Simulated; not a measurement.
# Si2Ir2, PBE: a self-consistent calculation at fixed positions

Program: an electronic-structure code (development build), plane waves with its own PAW datasets. The cell is a crystal's, with a point defect. It was generated, and needn't be a real material.

## Input

Lengths are in Å, energies in eV and positions fractional. Keys for the starting density, mixing and convergence are left out.

```yaml
crystal:
  lattice:
    - [-0.022024, 4.164335, 0.030916]
    - [4.065679, -0.022024, 0.016002]
    - [2.002017, 2.032882, -5.051013]
  atoms:
    - { symbol: Si, position: [0.386174, 0.37044, 0.271304] }
    - { symbol: Si, position: [0.605107, 0.612461, 0.723847] }
    - { symbol: Ir, position: [0.72863, 0.240382, 0.51941] }
    - { symbol: Ir, position: [0.259285, 0.730639, 0.503607] }
kpoints:
  mp_grid: { grid: [5, 5, 4], shift: [0.0, 0.0, 0.5] }
magnetization:
  spin_polarized: false
scf:
  occupations: { method: fermi_dirac }
  lower_state_search: "off"
hamiltonian:
  pseudopotentials: { kind: paw }
  xc: pbe
basis:
  ecutwfc: 420
```

## Result

- Free energy: -25142.8914 eV per cell, -6285.7229 eV per atom (its zero depends on the PAW datasets)
- Energy extrapolated to zero smearing: -25142.8831 eV per cell
- Valence electrons: 42
- k-points at the start of the run: 50
- Spin: not polarised

Electrons near each atom are the smooth valence density's integral over a sphere (radii in Å: Si 1.40, Ir 1.40). The spheres may overlap, only waves up to 11 Å⁻¹ are summed, and the values aren't ionic charges.

| Atom | Electrons |
|---|---|
| Si 1 | 3.84 |
| Si 2 | 4.22 |
| Ir 3 | 16.27 |
| Ir 4 | 16.27 |

Long-wave Fourier components of the smooth valence density, as the integral over the cell of the density times exp(-iG·r), in electrons:

| h k l | d, Å | Re | Im |
|---|---|---|---|
| 0 0 1 | 5.074 | -28.5 | 2.01 |
| 1 0 0 | 3.873 | -5.17 | -0.16 |
| 1 0 1 | 3.832 | -0.60 | -0.13 |
| 0 1 0 | 3.784 | -3.24 | -0.20 |
| 0 1 1 | 3.764 | 0.05 | -0.11 |
| 1 -1 0 | 2.925 | -17.2 | 0.98 |
| 1 1 1 | 2.893 | -17.3 | -0.89 |
| 1 0 -1 | 2.645 | 3.70 | 0.31 |
| 0 1 -1 | 2.611 | 0.83 | 0.01 |
| 1 0 2 | 2.606 | 1.28 | 0.06 |
| 0 1 2 | 2.590 | -1.02 | 0.21 |
| 1 -1 -1 | 2.539 | 16.0 | 0.30 |
| 0 0 2 | 2.537 | 15.1 | -2.40 |
| 1 1 0 | 2.531 | 16.3 | 2.09 |

This state isn't known to be the ground state.
